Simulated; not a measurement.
# PdI2Cs2Br4, a composed functional: a self-consistent calculation at fixed positions

Program: an electronic-structure code (development build), plane waves with its own PAW datasets. The cell matches entry 1535198 of the Crystallography Open Database, at 0.976 times its volume per atom.

## Input

Lengths are in Å, energies in eV and positions fractional. Keys for the starting density, mixing and convergence are left out.

```yaml
crystal:
  lattice:
    - [-4.210069, 4.210069, 4.505482]
    - [4.210069, -4.210069, 4.505482]
    - [4.210069, 4.210069, -4.505482]
  atoms:
    - { symbol: Pd, position: [0.0, 0.0, 0.0] }
    - { symbol: I, position: [0.34815, 0.34815, 0.0] }
    - { symbol: I, position: [0.65185, 0.65185, 0.0] }
    - { symbol: Cs, position: [0.75, 0.25, 0.5] }
    - { symbol: Cs, position: [0.25, 0.75, 0.5] }
    - { symbol: Br, position: [0.20356, 0.20356, 0.40712] }
    - { symbol: Br, position: [0.20356, 0.79644, 0.0] }
    - { symbol: Br, position: [0.79644, 0.79644, 0.59288] }
    - { symbol: Br, position: [0.79644, 0.20356, 0.0] }
kpoints:
  mp_grid: { grid: [2, 2, 2], shift: [0, 0, 0] }
magnetization:
  spin_polarized: false
scf:
  occupations: { method: gaussian, width: 0.0365 }
hamiltonian:
  pseudopotentials: { kind: paw }
  xc: { preset: r2scan0, exx: 0.054 }
basis:
  ecutwfc: 500
```

## Result

The hybrid ran on the mesh above. Its free energy and density were then corrected to a 3×3×3 mesh, by adding the change that an r2SCAN run showed between the two meshes.

- Free energy: -44594.4968 eV per cell, -4954.9441 eV per atom (its zero depends on the PAW datasets)
- Valence electrons: 98
- k-points at the start of the run: 4
- Spin: not polarised

Electrons near each atom are the smooth valence density's integral over a sphere (radii in Å: Pd 1.40, I 1.40, Cs 1.40, Br 1.40). The spheres may overlap, only waves up to 11 Å⁻¹ are summed, and the values aren't ionic charges.

| Atom | Electrons |
|---|---|
| Pd 1 | 17.39 |
| I 2 | 15.03 |
| I 3 | 15.03 |
| Cs 4 | 6.67 |
| Cs 5 | 6.67 |
| Br 6 | 6.14 |
| Br 7 | 6.14 |
| Br 8 | 6.14 |
| Br 9 | 6.14 |

Long-wave Fourier components of the smooth valence density, as its integral over the cell times exp(-iG·r), in electrons:

| h k l | d, Å | Re | Im |
|---|---|---|---|
| 0 1 0 | 6.152 | 5.56 | 0.00 |
| 0 1 -1 | 6.152 | 5.56 | 0.00 |
| 1 0 0 | 6.152 | 5.56 | 0.00 |
| 1 0 -1 | 6.152 | 5.56 | 0.00 |
| 1 -1 0 | 5.954 | 33.9 | 0.00 |
| 0 0 1 | 5.954 | 33.9 | 0.00 |
| 1 1 -1 | 4.505 | 14.2 | 0.00 |
| 1 -1 -1 | 4.210 | 34.1 | 0.00 |
| 1 -1 1 | 4.210 | 34.1 | 0.00 |
| 0 2 -1 | 3.593 | 14.7 | 0.00 |
| 1 1 0 | 3.593 | 14.7 | 0.00 |
| 1 1 -2 | 3.593 | 14.7 | 0.00 |
| 2 0 -1 | 3.593 | 14.7 | 0.00 |
| 2 -1 -1 | 3.474 | -3.79 | 0.00 |

This state isn't known to be the ground state.
